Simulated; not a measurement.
# CNOH5, a composed functional: a self-consistent calculation at fixed positions

Program: an electronic-structure code (development build), plane waves with its own PAW datasets. The system is an isolated atom, molecule or cluster in a periodic box.

## Input

Lengths are in Å, energies in eV and positions fractional. Keys for the starting density, mixing and convergence are left out.

```yaml
crystal:
  lattice:
    - [11.120438, 0.0, 0.0]
    - [0.0, 10.601198, 0.0]
    - [0.0, 0.0, 11.616604]
  atoms:
    - { symbol: C, position: [0.540434486, 0.484395334, 0.574308859], spin: 0.3333 }
    - { symbol: "N", position: [0.469460835, 0.477589202, 0.465894454], spin: 0.3333 }
    - { symbol: O, position: [0.4494734, 0.598883712, 0.436016002], spin: 0.3333 }
    - { symbol: H, position: [0.545187175, 0.396222557, 0.607327352], spin: 0.0 }
    - { symbol: H, position: [0.624679298, 0.516940995, 0.559202176], spin: 0.0 }
    - { symbol: H, position: [0.497275238, 0.546031798, 0.637299559], spin: 0.0 }
    - { symbol: H, position: [0.375320702, 0.456307733, 0.489569892], spin: 0.0 }
    - { symbol: H, position: [0.413389724, 0.603777443, 0.362700441], spin: 0.0 }
kpoints:
  mp_grid: { grid: [1, 1, 1], shift: [0.0, 0.0, 0.0] }
magnetization:
  spin_polarized: true
scf:
  occupations: { method: fermi_dirac }
hamiltonian:
  pseudopotentials: { kind: paw }
  xc: { exchange: { b88: 0.42, pbe: 0.58 }, correlation: pbe }
basis:
  ecutwfc: 420
total_charge: 1
```

## Result

- Free energy: -1274.4853 eV per cell, -159.3107 eV per atom (its zero depends on the PAW datasets)
- Energy extrapolated to zero smearing: -1274.4849 eV per cell
- Valence electrons: 19
- k-points at the start of the run: 1
- Spin: collinear
- Total spin moment of the cell: about 1.0 μB

Electrons near each atom are the smooth valence density's integral over a sphere (radii in Å: C 1.06, N 1.02, O 0.95, H 0.66). The spheres may overlap, only waves up to 11 Å⁻¹ are summed, and the values aren't ionic charges. The spin moments are the program's own, from other spheres that don't overlap.

| Atom | Electrons | Spin moment, μB |
|---|---|---|
| C 1 | 4.83 | 0.00 |
| N 2 | 5.37 | 0.19 |
| O 3 | 5.96 | 0.12 |
| H 4 | 0.97 | 0.00 |
| H 5 | 0.96 | 0.01 |
| H 6 | 0.84 | 0.03 |
| H 7 | 0.78 | 0.03 |
| H 8 | 1.09 | 0.00 |

Long-wave Fourier components of the smooth valence density, as its integral over the cell times exp(-iG·r), in electrons:

| h k l | d, Å | Re | Im |
|---|---|---|---|
| 0 0 1 | 11.617 | -16.7 | -0.62 |
| 1 0 0 | 11.120 | -17.4 | -1.77 |
| 0 1 0 | 10.601 | -16.8 | 2.40 |
| 1 0 1 | 8.033 | 13.4 | 2.23 |
| 1 0 -1 | 8.033 | 17.2 | 1.08 |
| 0 1 1 | 7.831 | 16.6 | -1.82 |
| 0 1 -1 | 7.831 | 13.2 | -2.29 |
| 1 1 0 | 7.673 | 16.5 | -0.84 |
| 1 -1 0 | 7.673 | 14.2 | 3.56 |
| 1 1 1 | 6.402 | -14.4 | -0.01 |
| 1 1 -1 | 6.402 | -14.6 | 1.21 |
| 1 -1 1 | 6.402 | -9.40 | -3.01 |
| 1 -1 -1 | 6.402 | -15.8 | -3.34 |
| 0 0 2 | 5.808 | 11.1 | 1.57 |

This state isn't known to be the ground state.
